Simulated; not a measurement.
# PbFeO3, a composed functional: a self-consistent calculation at fixed positions

Program: an electronic-structure code (development build), plane waves with its own PAW datasets. The cell is a known structure type with other elements put in, at an estimated volume. It was generated, and needn't be a real material.

## Input

Lengths are in Å, energies in eV and positions fractional. Keys for the starting density, mixing and convergence are left out.

```yaml
crystal:
  lattice:
    - [-3.656459, 0.0, 0.0]
    - [0.0, -2.666779, 2.685851]
    - [0.0, 2.666779, 2.685851]
  atoms:
    - { symbol: Pb, position: [0.0, 0.0, 0.0] }
    - { symbol: Fe, position: [0.5, 0.5206, 0.5206], spin: 4.0 }
    - { symbol: O, position: [0.0, 0.4644, 0.4644] }
    - { symbol: O, position: [0.5, 0.9632, 0.4906] }
    - { symbol: O, position: [0.5, 0.4906, 0.9632] }
kpoints:
  mp_grid: { grid: [3, 3, 3], shift: [0, 0, 0] }
magnetization:
  spin_polarized: true
scf:
  occupations: { method: fermi_dirac, width: 0.0869 }
hamiltonian:
  pseudopotentials: { kind: paw }
  xc: { preset: r2scan0, exx: 0.306 }
basis:
  ecutwfc: 500
```

## Result

The hybrid ran on the mesh above. Its free energy and density were then corrected to a 5×5×5 mesh, by adding the change that an r2SCAN run showed between the two meshes.

- Free energy: -18102.6329 eV per cell, -3620.5266 eV per atom (its zero depends on the PAW datasets)
- Valence electrons: 48
- k-points at the start of the run: 8
- Spin: collinear
- Total spin moment of the cell: about 4.1 μB

Electrons near each atom are the smooth valence density's integral over a sphere (radii in Å: Pb 1.40, Fe 1.40, O 0.95). The spheres may overlap, only waves up to 11 Å⁻¹ are summed, and the values aren't ionic charges. The spin moments are the program's own, from other spheres that don't overlap.

| Atom | Electrons | Spin moment, μB |
|---|---|---|
| Pb 1 | 11.87 | 0.01 |
| Fe 2 | 17.67 | 3.27 |
| O 3 | 5.83 | 0.04 |
| O 4 | 5.85 | 0.07 |
| O 5 | 5.85 | 0.07 |

Long-wave Fourier components of the smooth valence density, as the integral over the cell of the density times exp(-iG·r), in electrons:

| h k l | d, Å | Re | Im |
|---|---|---|---|
| 0 1 0 | 3.785 | -8.26 | 1.39 |
| 0 0 1 | 3.785 | -8.26 | 1.39 |
| 1 0 0 | 3.656 | -8.30 | 0.00 |
| 0 1 1 | 2.686 | 12.4 | -3.28 |
| 0 1 -1 | 2.667 | 12.9 | 0.00 |
| 1 1 0 | 2.630 | 12.7 | -2.96 |
| 1 -1 0 | 2.630 | 12.7 | 2.96 |
| 1 0 1 | 2.630 | 12.7 | -2.96 |
| 1 0 -1 | 2.630 | 12.7 | 2.96 |
| 1 1 1 | 2.165 | 5.90 | 5.77 |
| 1 -1 -1 | 2.165 | 5.90 | -5.77 |
| 1 1 -1 | 2.155 | 6.08 | 0.00 |
| 1 -1 1 | 2.155 | 6.08 | 0.00 |
| 0 2 0 | 1.892 | 19.3 | 0.83 |

This state isn't known to be the ground state. The atoms' spin moments are those before the correction to the finer mesh. A hybrid can settle in a wrong state on a partly filled d or f shell, so these values are doubtful.
